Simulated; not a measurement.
# Bi2P2, r2SCAN: a self-consistent calculation at fixed positions

Program: an electronic-structure code (development build), plane waves with its own PAW datasets. The cell is a known structure type with other elements put in, at an estimated volume. It was generated, and needn't be a real material.

## Input

Lengths are in Å, energies in eV and positions fractional. Keys for the starting density, mixing and convergence are left out.

```yaml
crystal:
  lattice:
    - [1.87062, 3.240008, 0.0]
    - [-1.87062, 3.240008, 0.0]
    - [0.0, 0.0, 7.31777]
  atoms:
    - { symbol: Bi, position: [0.0, 0.0, 0.0] }
    - { symbol: Bi, position: [0.0, 0.0, 0.5] }
    - { symbol: P, position: [0.33333, 0.33334, 0.25] }
    - { symbol: P, position: [0.66666, 0.66667, 0.75] }
kpoints:
  mp_grid: { grid: [6, 6, 3], shift: [0.0, 0.0, 0.5] }
magnetization:
  spin_polarized: false
scf:
  occupations: { method: fermi_dirac }
  lower_state_search: "off"
hamiltonian:
  pseudopotentials: { kind: paw }
  xc: r2scan
basis:
  ecutwfc: 500
```

## Result

- Free energy: -26339.1415 eV per cell, -6584.7854 eV per atom (its zero depends on the PAW datasets)
- Energy extrapolated to zero smearing: -26339.1334 eV per cell
- Valence electrons: 40
- k-points at the start of the run: 14
- Spin: not polarised

Electrons near each atom are the smooth valence density's integral over a sphere (radii in Å: Bi 1.40, P 1.39). The spheres may overlap, only waves up to 11 Å⁻¹ are summed, and the values aren't ionic charges.

| Atom | Electrons |
|---|---|
| Bi 1 | 12.81 |
| Bi 2 | 12.81 |
| P 3 | 4.50 |
| P 4 | 4.50 |

Long-wave Fourier components of the smooth valence density, as its integral over the cell times exp(-iG·r), in electrons:

| h k l | d, Å | Re | Im |
|---|---|---|---|
| 0 0 2 | 3.659 | 13.7 | 0.00 |
| 0 1 0 | 3.240 | 14.9 | 0.00 |
| 1 0 0 | 3.240 | 14.9 | 0.00 |
| 1 1 0 | 3.240 | 14.9 | 0.00 |
| 0 1 1 | 2.963 | -3.02 | 0.00 |
| 0 1 -1 | 2.963 | 3.02 | 0.00 |
| 1 0 1 | 2.963 | -3.02 | 0.00 |
| 1 0 -1 | 2.963 | 3.02 | 0.00 |
| 1 1 1 | 2.963 | 3.02 | 0.00 |
| 1 1 -1 | 2.963 | -3.02 | 0.00 |
| 0 1 2 | 2.426 | 13.1 | 0.00 |
| 0 1 -2 | 2.426 | 13.1 | 0.00 |
| 1 0 2 | 2.426 | 13.1 | 0.00 |
| 1 0 -2 | 2.426 | 13.1 | 0.00 |

This state isn't known to be the ground state.
